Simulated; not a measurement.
# Pb4Te4, a composed functional: a self-consistent calculation at fixed positions

Program: an electronic-structure code (development build), plane waves with its own PAW datasets. The cell is strained, with displaced atoms. It was generated, and needn't be a real material.

## Input

Lengths are in Å, energies in eV and positions fractional. Keys for the starting density, mixing and convergence are left out.

```yaml
crystal:
  lattice:
    - [-6.585639, 3.242833, 3.249378]
    - [3.293411, -3.252064, 6.509168]
    - [3.301354, 3.259937, -3.5e-05]
  atoms:
    - { symbol: Pb, position: [0.042123, 0.026461, 0.961557] }
    - { symbol: Pb, position: [0.030737, 0.492314, 0.569212] }
    - { symbol: Pb, position: [0.508109, 0.762521, 0.222352] }
    - { symbol: Pb, position: [0.500971, 0.242245, 0.656311] }
    - { symbol: Te, position: [0.206041, 0.341355, 0.11664] }
    - { symbol: Te, position: [0.278588, 0.875271, 0.663362] }
    - { symbol: Te, position: [0.763045, 0.123561, 0.411553] }
    - { symbol: Te, position: [0.731789, 0.597201, 0.875288] }
kpoints:
  mp_grid: { grid: [3, 3, 4], shift: [0.5, 0.0, 0.5] }
magnetization:
  spin_polarized: false
scf:
  occupations: { method: fermi_dirac }
  lower_state_search: "off"
hamiltonian:
  pseudopotentials: { kind: paw }
  xc: { exchange: { slater: 0.13, pbe: 0.87 }, correlation: pbe }
basis:
  ecutwfc: 420
```

## Result

- Free energy: -75228.2771 eV per cell, -9403.5346 eV per atom (its zero depends on the PAW datasets)
- Energy extrapolated to zero smearing: -75228.2759 eV per cell
- Valence electrons: 120
- k-points at the start of the run: 18
- Spin: not polarised

Electrons near each atom are the smooth valence density's integral over a sphere (radii in Å: Pb 1.40, Te 1.40). The spheres may overlap, only waves up to 11 Å⁻¹ are summed, and the values aren't ionic charges.

| Atom | Electrons |
|---|---|
| Pb 1 | 12.03 |
| Pb 2 | 11.90 |
| Pb 3 | 11.89 |
| Pb 4 | 11.92 |
| Te 5 | 14.25 |
| Te 6 | 14.13 |
| Te 7 | 14.10 |
| Te 8 | 14.05 |

Long-wave Fourier components of the smooth valence density, as its integral over the cell times exp(-iG·r), in electrons:

| h k l | d, Å | Re | Im |
|---|---|---|---|
| 0 1 0 | 7.858 | 2.30 | -6.45 |
| 1 0 0 | 7.535 | 0.25 | -4.15 |
| 1 -1 0 | 6.001 | -2.53 | 4.32 |
| 1 1 0 | 5.009 | -4.07 | -12.7 |
| 1 0 -1 | 4.447 | 3.98 | -7.36 |
| 0 0 1 | 4.421 | -2.12 | 9.59 |
| 1 -1 -1 | 3.970 | 1.34 | 5.74 |
| 0 1 -1 | 3.934 | -0.38 | 7.66 |
| 0 2 0 | 3.929 | -0.92 | -1.86 |
| 1 1 -1 | 3.777 | -10.7 | -20.8 |
| 0 1 1 | 3.777 | -9.73 | 3.83 |
| 1 -2 0 | 3.771 | -8.24 | 5.35 |
| 2 0 0 | 3.767 | -7.49 | -11.7 |
| 2 -1 0 | 3.662 | 4.28 | 7.67 |

This state isn't known to be the ground state.
